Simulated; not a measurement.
# CeZn2Mg, r2SCAN: a self-consistent calculation at fixed positions

Program: an electronic-structure code (development build), plane waves with its own PAW datasets. The cell matches entry 2214423 of the Crystallography Open Database, at 1.040 times its volume per atom.

## Input

Lengths are in Å, energies in eV and positions fractional. Keys for the starting density, mixing and convergence are left out.

```yaml
crystal:
  lattice:
    - [0.0, 3.564207, 3.564207]
    - [3.564207, 0.0, 3.564207]
    - [3.564207, 3.564207, 0.0]
  atoms:
    - { symbol: Ce, position: [0.0, 0.0, 0.0] }
    - { symbol: Zn, position: [0.25, 0.25, 0.25] }
    - { symbol: Zn, position: [0.75, 0.75, 0.75] }
    - { symbol: Mg, position: [0.5, 0.5, 0.5] }
kpoints:
  mp_grid: { grid: [5, 5, 5], shift: [0.0, 0.0, 0.0] }
magnetization:
  spin_polarized: false
scf:
  occupations: { method: fermi_dirac }
  lower_state_search: standard
hamiltonian:
  pseudopotentials: { kind: paw }
  xc: r2scan
basis:
  ecutwfc: 500
```

## Result

- Free energy: -15168.4828 eV per cell, -3792.1207 eV per atom (its zero depends on the PAW datasets)
- Energy extrapolated to zero smearing: -15168.3858 eV per cell
- Valence electrons: 46
- k-points at the start of the run: 10
- Spin: not polarised

Electrons near each atom are the smooth valence density's integral over a sphere (radii in Å: Ce 1.40, Zn 1.40, Mg 1.40). The spheres may overlap, only waves up to 11 Å⁻¹ are summed, and the values aren't ionic charges.

| Atom | Electrons |
|---|---|
| Ce 1 | 9.34 |
| Zn 2 | 11.19 |
| Zn 3 | 11.19 |
| Mg 4 | 8.91 |

Long-wave Fourier components of the smooth valence density, as its integral over the cell times exp(-iG·r), in electrons:

| h k l | d, Å | Re | Im |
|---|---|---|---|
| 0 0 1 | 4.116 | -1.18 | 0.00 |
| 0 1 0 | 4.116 | -1.18 | 0.00 |
| 1 0 0 | 4.116 | -1.18 | 0.00 |
| 1 1 1 | 4.116 | -1.18 | 0.00 |
| 0 1 1 | 3.564 | -5.05 | 0.00 |
| 1 0 1 | 3.564 | -5.05 | 0.00 |
| 1 1 0 | 3.564 | -5.05 | 0.00 |
| 0 1 -1 | 2.520 | 24.8 | 0.00 |
| 1 0 -1 | 2.520 | 24.8 | 0.00 |
| 1 1 2 | 2.520 | 24.8 | 0.00 |
| 1 2 1 | 2.520 | 24.8 | 0.00 |
| 1 -1 0 | 2.520 | 24.8 | 0.00 |
| 2 1 1 | 2.520 | 24.8 | 0.00 |
| 0 1 2 | 2.149 | -3.94 | 0.00 |

This state isn't known to be the ground state.
